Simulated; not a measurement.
# Cs2O4H6, a composed functional: a self-consistent calculation at fixed positions

Program: an electronic-structure code (development build), plane waves with its own PAW datasets. The cell is disordered. It was generated, and needn't be a real material.

## Input

Lengths are in Å, energies in eV and positions fractional. Keys for the starting density, mixing and convergence are left out.

```yaml
crystal:
  lattice:
    - [4.965295, -0.453002, -0.245597]
    - [-0.182363, 5.130474, 0.040814]
    - [0.625236, -0.248013, 6.228264]
  atoms:
    - { symbol: Cs, position: [0.046382, 0.740363, 0.066249] }
    - { symbol: Cs, position: [0.8095, 0.282538, 0.563943] }
    - { symbol: O, position: [0.164743, 0.261427, 0.199564] }
    - { symbol: O, position: [0.532459, 0.586047, 0.872586] }
    - { symbol: O, position: [0.667719, 0.11988, 0.110773] }
    - { symbol: O, position: [0.490638, 0.60241, 0.323003] }
    - { symbol: H, position: [0.227147, 0.030185, 0.44107] }
    - { symbol: H, position: [0.398525, 0.197645, 0.056644] }
    - { symbol: H, position: [0.397685, 0.238991, 0.321822] }
    - { symbol: H, position: [0.699667, 0.991728, 0.893687] }
    - { symbol: H, position: [0.559141, 0.370716, 0.183433] }
    - { symbol: H, position: [0.240931, 0.239705, 0.907926] }
kpoints:
  mp_grid: { grid: [4, 4, 3], shift: [0.5, 0.5, 0.5] }
magnetization:
  spin_polarized: false
scf:
  occupations: { method: fermi_dirac }
  lower_state_search: "off"
hamiltonian:
  pseudopotentials: { kind: paw }
  xc: { exchange: rpw86, correlation: lyp }
basis:
  ecutwfc: 420
```

## Result

- Free energy: -13818.9094 eV per cell, -1151.5758 eV per atom (its zero depends on the PAW datasets)
- Energy extrapolated to zero smearing: -13818.7562 eV per cell
- Valence electrons: 48
- k-points at the start of the run: 24
- Spin: not polarised

Electrons near each atom are the smooth valence density's integral over a sphere (radii in Å: Cs 1.40, O 0.95, H 0.66). The spheres may overlap, only waves up to 11 Å⁻¹ are summed, and the values aren't ionic charges.

| Atom | Electrons |
|---|---|
| Cs 1 | 6.73 |
| Cs 2 | 6.69 |
| O 3 | 5.44 |
| O 4 | 5.31 |
| O 5 | 5.47 |
| O 6 | 5.35 |
| H 7 | 0.53 |
| H 8 | 0.55 |
| H 9 | 0.52 |
| H 10 | 0.47 |
| H 11 | 0.55 |
| H 12 | 0.50 |

Long-wave Fourier components of the smooth valence density, as its integral over the cell times exp(-iG·r), in electrons:

| h k l | d, Å | Re | Im |
|---|---|---|---|
| 0 0 1 | 6.253 | 8.87 | -11.3 |
| 0 1 0 | 5.091 | -5.69 | -5.75 |
| 1 0 0 | 4.946 | -5.18 | 2.99 |
| 0 1 -1 | 4.004 | 5.36 | 5.23 |
| 1 0 1 | 3.977 | -5.59 | -1.72 |
| 0 1 1 | 3.893 | -1.53 | 2.16 |
| 1 -1 0 | 3.792 | 3.61 | 4.10 |
| 1 0 -1 | 3.788 | 4.28 | -1.50 |
| 1 1 0 | 3.345 | 7.07 | -1.12 |
| 1 -1 1 | 3.331 | 3.41 | -3.62 |
| 1 -1 -1 | 3.160 | -0.39 | 0.62 |
| 0 0 2 | 3.126 | -0.69 | -2.58 |
| 1 1 1 | 2.968 | 0.68 | 9.31 |
| 1 1 -1 | 2.931 | -4.75 | 4.31 |

This state isn't known to be the ground state.
